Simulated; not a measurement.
# S4Cu2, revPBE: a self-consistent calculation at fixed positions

Program: an electronic-structure code (development build), plane waves with its own PAW datasets. The system is an isolated atom, molecule or cluster in a periodic box.

## Input

Lengths are in Å, energies in eV and positions fractional. Keys for the starting density, mixing and convergence are left out.

```yaml
crystal:
  lattice:
    - [12.518621, 0.0, 0.0]
    - [0.0, 11.938858, 0.0]
    - [0.0, 0.0, 12.576807]
  atoms:
    - { symbol: S, position: [0.65131044, 0.634377724, 0.477505421] }
    - { symbol: Cu, position: [0.638378707, 0.481172363, 0.352272005] }
    - { symbol: S, position: [0.34868956, 0.625034559, 0.431975351] }
    - { symbol: S, position: [0.490172864, 0.438126399, 0.652923656] }
    - { symbol: S, position: [0.481302331, 0.365622276, 0.347076344] }
    - { symbol: Cu, position: [0.49346443, 0.512166684, 0.483573346] }
kpoints:
  mp_grid: { grid: [1, 1, 1], shift: [0.0, 0.0, 0.0] }
magnetization:
  spin_polarized: false
scf:
  occupations: { method: fermi_dirac, width: 0.0457 }
  lower_state_search: "off"
hamiltonian:
  pseudopotentials: { kind: paw }
  xc: revpbe
basis:
  ecutwfc: 420
```

## Result

- Free energy: -16868.8611 eV per cell, -2811.4769 eV per atom (its zero depends on the PAW datasets)
- Energy extrapolated to zero smearing: -16868.7663 eV per cell
- Valence electrons: 62
- k-points at the start of the run: 1
- Spin: not polarised

Electrons near each atom are the smooth valence density's integral over a sphere (radii in Å: S 1.32, Cu 1.40). The spheres may overlap, only waves up to 11 Å⁻¹ are summed, and the values aren't ionic charges.

| Atom | Electrons |
|---|---|
| S 1 | 4.97 |
| Cu 2 | 18.15 |
| S 3 | 4.87 |
| S 4 | 4.89 |
| S 5 | 4.97 |
| Cu 6 | 18.43 |

Long-wave Fourier components of the smooth valence density, as its integral over the cell times exp(-iG·r), in electrons:

| h k l | d, Å | Re | Im |
|---|---|---|---|
| 0 0 1 | 12.577 | -47.1 | -19.9 |
| 1 0 0 | 12.519 | -48.7 | 12.3 |
| 0 1 0 | 11.939 | -53.7 | 1.14 |
| 1 0 1 | 8.873 | 47.0 | 5.64 |
| 1 0 -1 | 8.873 | 28.0 | -20.4 |
| 0 1 1 | 8.659 | 39.9 | 13.1 |
| 0 1 -1 | 8.659 | 41.9 | -21.3 |
| 1 1 0 | 8.640 | 43.6 | -10.6 |
| 1 -1 0 | 8.640 | 41.9 | -13.5 |
| 1 1 1 | 7.121 | -41.9 | -4.39 |
| 1 1 -1 | 7.121 | -25.0 | 21.3 |
| 1 -1 1 | 7.121 | -43.9 | -3.60 |
| 1 -1 -1 | 7.121 | -21.9 | 15.0 |
| 0 0 2 | 6.288 | 16.9 | 25.6 |

This state isn't known to be the ground state.
